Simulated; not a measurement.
# Ni6Ga8C2, r2SCAN: a self-consistent calculation at fixed positions

Program: an electronic-structure code (development build), plane waves with its own PAW datasets. The cell is a known structure type with other elements put in, then strained and with its atoms displaced. It was generated, and needn't be a real material.

## Input

Lengths are in Å, energies in eV and positions fractional. Keys for the starting density, mixing and convergence are left out.

```yaml
crystal:
  lattice:
    - [-3.351946, 3.374651, 4.642533]
    - [3.382133, -3.38733, 4.67345]
    - [3.337341, 3.372724, -4.651678]
  atoms:
    - { symbol: Ni, position: [0.244216, 0.238069, 0.972176] }
    - { symbol: Ni, position: [0.791752, 0.738368, 0.036884] }
    - { symbol: Ni, position: [0.673905, 0.852516, 0.519076] }
    - { symbol: Ni, position: [0.796576, 0.321539, 0.147491] }
    - { symbol: Ni, position: [0.364527, 0.169554, 0.523164] }
    - { symbol: Ni, position: [0.149943, 0.652295, 0.790174] }
    - { symbol: Ga, position: [0.307799, 0.555318, 0.461971] }
    - { symbol: Ga, position: [0.535418, 0.059766, 0.20273] }
    - { symbol: Ga, position: [0.065199, 0.848061, 0.531102] }
    - { symbol: Ga, position: [0.839171, 0.343252, 0.737876] }
    - { symbol: Ga, position: [0.151724, 0.635118, 0.185058] }
    - { symbol: Ga, position: [0.94826, 0.159356, 0.509127] }
    - { symbol: Ga, position: [0.442579, 0.940864, 0.807164] }
    - { symbol: Ga, position: [0.683325, 0.463756, 0.519817] }
    - { symbol: C, position: [0.018878, 0.002116, 0.009935] }
    - { symbol: C, position: [0.484182, 0.494869, 0.971891] }
kpoints:
  mp_grid: { grid: [4, 4, 4], shift: [0.5, 0.0, 0.0] }
magnetization:
  spin_polarized: false
scf:
  occupations: { method: gaussian, width: 0.1125 }
  lower_state_search: "off"
hamiltonian:
  pseudopotentials: { kind: paw }
  xc: r2scan
basis:
  ecutwfc: 500
```

## Result

- Free energy: -65875.3847 eV per cell, -4117.2115 eV per atom (its zero depends on the PAW datasets)
- Energy extrapolated to zero smearing: -65875.3528 eV per cell
- Valence electrons: 220
- k-points at the start of the run: 32
- Spin: not polarised

Electrons near each atom are the smooth valence density's integral over a sphere (radii in Å: Ni 1.38, Ga 1.40, C 1.06). The spheres may overlap, only waves up to 11 Å⁻¹ are summed, and the values aren't ionic charges.

| Atom | Electrons |
|---|---|
| Ni 1 | 17.76 |
| Ni 2 | 17.59 |
| Ni 3 | 17.33 |
| Ni 4 | 17.33 |
| Ni 5 | 17.28 |
| Ni 6 | 17.58 |
| Ga 7 | 12.84 |
| Ga 8 | 12.82 |
| Ga 9 | 12.80 |
| Ga 10 | 13.62 |
| Ga 11 | 12.84 |
| Ga 12 | 13.01 |
| Ga 13 | 13.04 |
| Ga 14 | 13.04 |
| C 15 | 3.16 |
| C 16 | 3.23 |

Long-wave Fourier components of the smooth valence density, as its integral over the cell times exp(-iG·r), in electrons:

| h k l | d, Å | Re | Im |
|---|---|---|---|
| 0 1 -1 | 5.472 | -2.78 | -2.90 |
| 0 1 0 | 5.466 | -0.44 | -2.72 |
| 1 0 0 | 5.458 | 4.31 | 1.10 |
| 1 0 -1 | 5.433 | -6.00 | -6.93 |
| 1 -1 0 | 4.771 | -18.7 | -9.95 |
| 0 0 1 | 4.751 | -13.2 | 8.59 |
| 1 1 -1 | 4.658 | -33.0 | 1.30 |
| 1 -1 1 | 3.374 | -3.95 | -7.68 |
| 1 -1 -1 | 3.360 | -8.39 | -4.65 |
| 0 2 -1 | 3.344 | -10.7 | -2.63 |
| 1 1 0 | 3.330 | -17.2 | 8.54 |
| 2 0 -1 | 3.322 | -13.0 | -0.96 |
| 1 1 -2 | 3.322 | -18.2 | 0.80 |
| 1 -2 1 | 2.877 | -38.9 | 0.86 |

This state isn't known to be the ground state.
